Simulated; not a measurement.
# Co6O8, PBE: a self-consistent calculation at fixed positions

Program: an electronic-structure code (development build), plane waves with its own PAW datasets. The cell is strained, with displaced atoms. It was generated, and needn't be a real material.

## Input

Lengths are in Å, energies in eV and positions fractional. Keys for the starting density, mixing and convergence are left out.

```yaml
crystal:
  lattice:
    - [0.013484, 4.011915, 4.05724]
    - [4.070235, -0.019925, 4.090648]
    - [4.144442, 4.11953, -0.094132]
  atoms:
    - { symbol: Co, position: [0.14289, 0.123156, 0.112202] }
    - { symbol: Co, position: [0.864044, 0.866726, 0.850092] }
    - { symbol: Co, position: [0.518231, 0.479977, 0.481884] }
    - { symbol: Co, position: [0.021403, 0.502535, 0.503451] }
    - { symbol: Co, position: [0.498152, 0.519286, 0.993327] }
    - { symbol: Co, position: [0.492983, 0.012379, 0.47752] }
    - { symbol: O, position: [0.246419, 0.233887, 0.288942] }
    - { symbol: O, position: [0.292247, 0.730437, 0.740402] }
    - { symbol: O, position: [0.245292, 0.278217, 0.72246] }
    - { symbol: O, position: [0.72361, 0.318391, 0.728285] }
    - { symbol: O, position: [0.694156, 0.268007, 0.270285] }
    - { symbol: O, position: [0.787375, 0.738517, 0.713429] }
    - { symbol: O, position: [0.218724, 0.708167, 0.244571] }
    - { symbol: O, position: [0.737033, 0.725862, 0.296024] }
kpoints:
  mp_grid: { grid: [4, 4, 4], shift: [0.5, 0.5, 0.5] }
magnetization:
  spin_polarized: false
scf:
  occupations: { method: fermi_dirac }
  lower_state_search: "off"
hamiltonian:
  pseudopotentials: { kind: paw }
  xc: pbe
basis:
  ecutwfc: 420
```

## Result

- Free energy: -35286.5517 eV per cell, -2520.4680 eV per atom (its zero depends on the PAW datasets)
- Energy extrapolated to zero smearing: -35286.3032 eV per cell
- Valence electrons: 150
- k-points at the start of the run: 32
- Spin: not polarised

Electrons near each atom are the smooth valence density's integral over a sphere (radii in Å: Co 1.39, O 0.95). The spheres may overlap, only waves up to 11 Å⁻¹ are summed, and the values aren't ionic charges.

| Atom | Electrons |
|---|---|
| Co 1 | 16.91 |
| Co 2 | 17.35 |
| Co 3 | 17.75 |
| Co 4 | 18.42 |
| Co 5 | 17.50 |
| Co 6 | 17.60 |
| O 7 | 5.70 |
| O 8 | 5.63 |
| O 9 | 5.71 |
| O 10 | 5.65 |
| O 11 | 5.74 |
| O 12 | 5.83 |
| O 13 | 5.76 |
| O 14 | 5.63 |

Long-wave Fourier components of the smooth valence density, as its integral over the cell times exp(-iG·r), in electrons:

| h k l | d, Å | Re | Im |
|---|---|---|---|
| 0 0 1 | 4.839 | -15.9 | -0.30 |
| 0 1 0 | 4.724 | -15.3 | 0.00 |
| 1 1 1 | 4.694 | 11.3 | -6.15 |
| 1 0 0 | 4.673 | -12.6 | -1.81 |
| 1 1 0 | 4.119 | -3.61 | 2.34 |
| 0 1 1 | 4.100 | -1.98 | 1.59 |
| 1 0 1 | 4.074 | -3.58 | 2.19 |
| 0 1 -1 | 2.942 | 26.1 | 4.93 |
| 1 0 -1 | 2.927 | 24.4 | -7.23 |
| 1 1 2 | 2.921 | -23.5 | -6.99 |
| 1 2 1 | 2.885 | -25.6 | 5.41 |
| 1 -1 0 | 2.860 | 25.1 | -6.14 |
| 2 1 1 | 2.853 | -23.8 | -11.2 |
| 1 1 -1 | 2.517 | 37.8 | -5.54 |

This state isn't known to be the ground state.
